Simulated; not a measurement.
# TeAg, r2SCAN: a self-consistent calculation at fixed positions

Program: an electronic-structure code (development build), plane waves with its own PAW datasets. The cell is a known structure type with other elements put in, at an estimated volume. It was generated, and needn't be a real material.

## Input

Lengths are in Å, energies in eV and positions fractional. Keys for the starting density, mixing and convergence are left out.

```yaml
crystal:
  lattice:
    - [3.815944, 0.0, 0.0]
    - [0.0, 3.815944, 0.0]
    - [0.0, 0.0, 3.815944]
  atoms:
    - { symbol: Te, position: [0.5, 0.5, 0.5] }
    - { symbol: Ag, position: [0.0, 0.0, 0.0] }
kpoints:
  mp_grid: { grid: [5, 5, 5], shift: [0.0, 0.0, 0.0] }
magnetization:
  spin_polarized: false
scf:
  occupations: { method: tetrahedron }
  lower_state_search: "off"
hamiltonian:
  pseudopotentials: { kind: paw }
  xc: r2scan
basis:
  ecutwfc: 500
```

## Result

- Free energy: -14598.1477 eV per cell, -7299.0739 eV per atom (its zero depends on the PAW datasets)
- Valence electrons: 35
- k-points at the start of the run: 10
- Spin: not polarised

Electrons near each atom are the smooth valence density's integral over a sphere (radii in Å: Te 1.40, Ag 1.40). The spheres may overlap, only waves up to 11 Å⁻¹ are summed, and the values aren't ionic charges.

| Atom | Electrons |
|---|---|
| Te 1 | 13.93 |
| Ag 2 | 17.78 |

Long-wave Fourier components of the smooth valence density, as the integral over the cell of the density times exp(-iG·r), in electrons:

| h k l | d, Å | Re | Im |
|---|---|---|---|
| 0 0 1 | 3.816 | 3.35 | 0.00 |
| 0 1 0 | 3.816 | 3.35 | 0.00 |
| 1 0 0 | 3.816 | 3.35 | 0.00 |
| 0 1 1 | 2.698 | 20.1 | 0.00 |
| 0 1 -1 | 2.698 | 20.1 | 0.00 |
| 1 0 1 | 2.698 | 20.1 | 0.00 |
| 1 0 -1 | 2.698 | 20.1 | 0.00 |
| 1 1 0 | 2.698 | 20.1 | 0.00 |
| 1 -1 0 | 2.698 | 20.1 | 0.00 |
| 1 1 1 | 2.203 | 2.81 | 0.00 |
| 1 1 -1 | 2.203 | 2.81 | 0.00 |
| 1 -1 1 | 2.203 | 2.81 | 0.00 |
| 1 -1 -1 | 2.203 | 2.81 | 0.00 |
| 0 0 2 | 1.908 | 13.5 | 0.00 |

This state isn't known to be the ground state.
